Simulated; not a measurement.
# Si2Zr2O8, a composed functional: a self-consistent calculation at fixed positions

Program: an electronic-structure code (development build), plane waves with its own PAW datasets. The cell matches entry 9002562 of the Crystallography Open Database, at 1.022 times its volume per atom.

## Input

Lengths are in Å, energies in eV and positions fractional. Keys for the starting density, mixing and convergence are left out.

```yaml
crystal:
  lattice:
    - [-3.34077402, 3.34077402, 3.01495173]
    - [3.34077402, -3.34077402, 3.01495173]
    - [3.34077402, 3.34077402, -3.01495173]
  atoms:
    - { symbol: Si, position: [0.375, 0.625, 0.75] }
    - { symbol: Si, position: [0.625, 0.375, 0.25] }
    - { symbol: Zr, position: [0.875, 0.125, 0.75] }
    - { symbol: Zr, position: [0.125, 0.875, 0.25] }
    - { symbol: O, position: [0.2627, 0.1964, 0.0663] }
    - { symbol: O, position: [0.1964, 0.6301, 0.9337] }
    - { symbol: O, position: [0.6301, 0.1964, 0.4337] }
    - { symbol: O, position: [0.1964, 0.2627, 0.5663] }
    - { symbol: O, position: [0.7373, 0.8036, 0.9337] }
    - { symbol: O, position: [0.8036, 0.7373, 0.4337] }
    - { symbol: O, position: [0.3699, 0.8036, 0.5663] }
    - { symbol: O, position: [0.8036, 0.3699, 0.0663] }
kpoints:
  mp_grid: { grid: [4, 4, 4], shift: [0.5, 0.5, 0.5] }
magnetization:
  spin_polarized: false
scf:
  occupations: { method: fermi_dirac }
  lower_state_search: "off"
hamiltonian:
  pseudopotentials: { kind: paw }
  xc: { exchange: { b88: 0.65, slater: 0.35 }, correlation: pbe }
basis:
  ecutwfc: 420
```

## Result

- Free energy: -14034.1160 eV per cell, -1169.5097 eV per atom (its zero depends on the PAW datasets)
- Energy extrapolated to zero smearing: -14034.1160 eV per cell
- Valence electrons: 80
- k-points at the start of the run: 11
- Spin: not polarised

Electrons near each atom are the smooth valence density's integral over a sphere (radii in Å: Si 1.40, Zr 1.40, O 0.95). The spheres may overlap, only waves up to 11 Å⁻¹ are summed, and the values aren't ionic charges.

| Atom | Electrons |
|---|---|
| Si 1 | 7.20 |
| Si 2 | 7.20 |
| Zr 3 | 10.07 |
| Zr 4 | 10.07 |
| O 5 | 5.84 |
| O 6 | 5.84 |
| O 7 | 5.84 |
| O 8 | 5.84 |
| O 9 | 5.84 |
| O 10 | 5.84 |
| O 11 | 5.84 |
| O 12 | 5.84 |

Long-wave Fourier components of the smooth valence density, as its integral over the cell times exp(-iG·r), in electrons:

| h k l | d, Å | Re | Im |
|---|---|---|---|
| 0 1 0 | 4.476 | 7.61 | 0.00 |
| 0 1 -1 | 4.476 | -7.61 | 0.00 |
| 1 0 0 | 4.476 | 7.61 | 0.00 |
| 1 0 -1 | 4.476 | 7.61 | 0.00 |
| 1 -1 1 | 3.341 | -21.5 | 0.00 |
| 1 -1 -1 | 3.341 | 21.5 | 0.00 |
| 0 1 1 | 2.677 | -3.81 | 0.00 |
| 0 1 -2 | 2.677 | 3.81 | 0.00 |
| 1 0 1 | 2.677 | 3.81 | 0.00 |
| 1 0 -2 | 2.677 | 3.81 | 0.00 |
| 1 -2 0 | 2.677 | 3.81 | 0.00 |
| 1 -2 1 | 2.677 | 3.81 | 0.00 |
| 2 -1 0 | 2.677 | 3.81 | 0.00 |
| 2 -1 -1 | 2.677 | -3.81 | 0.00 |

This state isn't known to be the ground state.
